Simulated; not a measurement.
# N7CoZn8Li8, r2SCAN +U: a self-consistent calculation at fixed positions

Program: an electronic-structure code (development build), plane waves with its own PAW datasets. The cell is a crystal's, with a point defect. It was generated, and needn't be a real material.

## Input

Lengths are in Å, energies in eV and positions fractional. Keys for the starting density, mixing and convergence are left out.

```yaml
crystal:
  lattice:
    - [-0.295401, 4.975585, 4.804623]
    - [7.365273, -0.30994, 2.26915]
    - [5.046398, -0.153073, -4.946951]
  atoms:
    - { symbol: "N", position: [0.987099, 0.017323, 0.979138], spin: 0.0 }
    - { symbol: "N", position: [0.498746, 0.009878, 0.998298], spin: 0.0 }
    - { symbol: "N", position: [0.9982, 0.009204, 0.499875], spin: 0.0 }
    - { symbol: "N", position: [0.985969, 0.506874, 0.233823], spin: 0.0 }
    - { symbol: "N", position: [0.499021, 0.999253, 0.498439], spin: 0.0 }
    - { symbol: "N", position: [0.508121, 0.494465, 0.25526], spin: 0.0 }
    - { symbol: Co, position: [0.995361, 0.504557, 0.748993], spin: 3.0 }
    - { symbol: "N", position: [0.505362, 0.503287, 0.755332], spin: 0.0 }
    - { symbol: Zn, position: [0.749991, 0.374739, 0.174141], spin: 0.0 }
    - { symbol: Zn, position: [0.269411, 0.37435, 0.195661], spin: 0.0 }
    - { symbol: Zn, position: [0.743013, 0.388226, 0.668151], spin: 0.0 }
    - { symbol: Zn, position: [0.740949, 0.881817, 0.425942], spin: 0.0 }
    - { symbol: Zn, position: [0.254508, 0.365747, 0.692158], spin: 0.0 }
    - { symbol: Zn, position: [0.238442, 0.877161, 0.42831], spin: 0.0 }
    - { symbol: Zn, position: [0.742818, 0.886192, 0.930441], spin: 0.0 }
    - { symbol: Zn, position: [0.243063, 0.883078, 0.939149], spin: 0.0 }
    - { symbol: Li, position: [0.22655, 0.140265, 0.026492], spin: 0.0 }
    - { symbol: Li, position: [0.721477, 0.139742, 0.033302], spin: 0.0 }
    - { symbol: Li, position: [0.243218, 0.130189, 0.55777], spin: 0.0 }
    - { symbol: Li, position: [0.25427, 0.636138, 0.315886], spin: 0.0 }
    - { symbol: Li, position: [0.769126, 0.109861, 0.576928], spin: 0.0 }
    - { symbol: Li, position: [0.743082, 0.628927, 0.303507], spin: 0.0 }
    - { symbol: Li, position: [0.257757, 0.609536, 0.82392], spin: 0.0 }
    - { symbol: Li, position: [0.758018, 0.60612, 0.827336], spin: 0.0 }
kpoints:
  mp_grid: { grid: [4, 3, 4], shift: [0.0, 0.0, 0.5] }
magnetization:
  spin_polarized: true
scf:
  occupations: { method: fermi_dirac, width: 0.0103 }
hamiltonian:
  pseudopotentials: { kind: paw }
  xc: r2scan
  hubbard:
    projectors: all-electron-ortho-atomic
    sites: [{ species: Co, l: d, u: 6.32, j: 0.99 }]
basis:
  ecutwfc: 500
```

## Result

- Free energy: -36071.3610 eV per cell, -1502.9734 eV per atom (its zero depends on the PAW datasets)
- Energy extrapolated to zero smearing: -36071.3608 eV per cell
- Valence electrons: 172
- k-points at the start of the run: 24
- Spin: collinear
- Total spin moment of the cell: about 2.3 μB

Electrons near each atom are the smooth valence density's integral over a sphere (radii in Å: N 1.02, Co 1.39, Zn 1.40, Li 1.40). The spheres may overlap, only waves up to 11 Å⁻¹ are summed, and the values aren't ionic charges. The spin moments are the program's own, from other spheres that don't overlap.

| Atom | Electrons | Spin moment, μB |
|---|---|---|
| N 1 | 4.86 | 0.01 |
| N 2 | 4.88 | 0.02 |
| N 3 | 4.83 | 0.01 |
| N 4 | 4.80 | 0.01 |
| N 5 | 4.80 | 0.02 |
| N 6 | 4.86 | 0.01 |
| Co 7 | 17.45 | 1.70 |
| N 8 | 4.86 | 0.01 |
| Zn 9 | 11.78 | 0.00 |
| Zn 10 | 11.88 | 0.01 |
| Zn 11 | 12.03 | 0.02 |
| Zn 12 | 11.80 | 0.02 |
| Zn 13 | 11.79 | 0.01 |
| Zn 14 | 11.52 | 0.00 |
| Zn 15 | 11.60 | 0.00 |
| Zn 16 | 11.57 | 0.00 |
| Li 17 | 3.92 | 0.01 |
| Li 18 | 3.73 | 0.00 |
| Li 19 | 3.62 | 0.00 |
| Li 20 | 3.45 | 0.00 |
| Li 21 | 3.73 | 0.00 |
| Li 22 | 3.77 | 0.00 |
| Li 23 | 3.85 | 0.00 |
| Li 24 | 4.00 | 0.00 |

Eigenvalues of the Hubbard occupation matrices (spin up; spin down):

- Co 7 3d: 0.97 0.97 0.98 0.99 0.99; 0.03 0.03 0.96 0.97 0.97

Long-wave Fourier components of the smooth valence density, as its integral over the cell times exp(-iG·r), in electrons:

| h k l | d, Å | Re | Im |
|---|---|---|---|
| 1 0 -1 | 5.945 | -0.04 | -12.1 |
| 0 1 1 | 5.900 | 1.42 | -11.4 |
| 0 1 0 | 5.786 | -10.3 | -2.08 |
| 1 1 0 | 5.439 | -9.93 | -0.16 |
| 1 0 0 | 5.004 | 9.03 | 1.65 |
| 1 -1 -1 | 4.749 | -0.94 | 9.03 |
| 0 0 1 | 4.532 | 0.91 | 10.8 |
| 0 2 1 | 3.821 | 3.46 | 11.2 |
| 1 1 -1 | 3.727 | -0.82 | 11.7 |
| 1 -1 -2 | 3.530 | 9.43 | -2.92 |
| 1 2 0 | 3.383 | 9.67 | 1.85 |
| 2 0 -1 | 3.375 | -0.85 | -9.30 |
| 1 1 1 | 3.279 | 0.36 | -9.80 |
| 2 1 -1 | 3.236 | 1.65 | 9.60 |

This state isn't known to be the ground state.
